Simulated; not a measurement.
# TeKBi, r2SCAN: a self-consistent calculation at fixed positions

Program: an electronic-structure code (development build), plane waves with its own PAW datasets. The cell is a known structure type with other elements put in, at an estimated volume. It was generated, and needn't be a real material.

## Input

Lengths are in Å, energies in eV and positions fractional. Keys for the starting density, mixing and convergence are left out.

```yaml
crystal:
  lattice:
    - [4.220342, 0.0, 0.0]
    - [-2.110171, 3.654927, 0.0]
    - [0.0, 0.0, 6.637376]
  atoms:
    - { symbol: Te, position: [0.6667, 0.3333, 0.4227] }
    - { symbol: K, position: [0.3333, 0.6667, 0.7214] }
    - { symbol: Bi, position: [0.0, 0.0, 0.0] }
kpoints:
  mp_grid: { grid: [5, 5, 3], shift: [0.0, 0.0, 0.0] }
magnetization:
  spin_polarized: false
scf:
  occupations: { method: fermi_dirac }
  lower_state_search: "off"
hamiltonian:
  pseudopotentials: { kind: paw }
  xc: r2scan
basis:
  ecutwfc: 500
```

## Result

- Free energy: -20946.7639 eV per cell, -6982.2546 eV per atom (its zero depends on the PAW datasets)
- Energy extrapolated to zero smearing: -20946.6927 eV per cell
- Valence electrons: 40
- k-points at the start of the run: 24
- Spin: not polarised

Electrons near each atom are the smooth valence density's integral over a sphere (radii in Å: Te 1.40, K 1.40, Bi 1.40). The spheres may overlap, only waves up to 11 Å⁻¹ are summed, and the values aren't ionic charges.

| Atom | Electrons |
|---|---|
| Te 1 | 14.01 |
| K 2 | 8.02 |
| Bi 3 | 12.70 |

Long-wave Fourier components of the smooth valence density, as its integral over the cell times exp(-iG·r), in electrons:

| h k l | d, Å | Re | Im |
|---|---|---|---|
| 0 0 1 | 6.637 | -1.07 | 0.91 |
| 1 0 0 | 3.655 | 0.99 | 4.39 |
| 0 1 0 | 3.655 | 0.99 | -4.39 |
| 1 -1 0 | 3.655 | 0.98 | -4.39 |
| 0 0 2 | 3.319 | 9.39 | 6.55 |
| 1 0 1 | 3.202 | 21.7 | -7.05 |
| 1 0 -1 | 3.202 | 4.69 | -6.44 |
| 0 1 1 | 3.202 | 4.69 | 6.44 |
| 0 1 -1 | 3.202 | 21.7 | 7.05 |
| 1 -1 1 | 3.202 | 4.70 | 6.44 |
| 1 -1 -1 | 3.202 | 21.7 | 7.05 |
| 1 0 2 | 2.457 | -0.78 | 4.72 |
| 1 0 -2 | 2.457 | 12.6 | 9.46 |
| 0 1 2 | 2.457 | 12.6 | -9.46 |

This state isn't known to be the ground state.
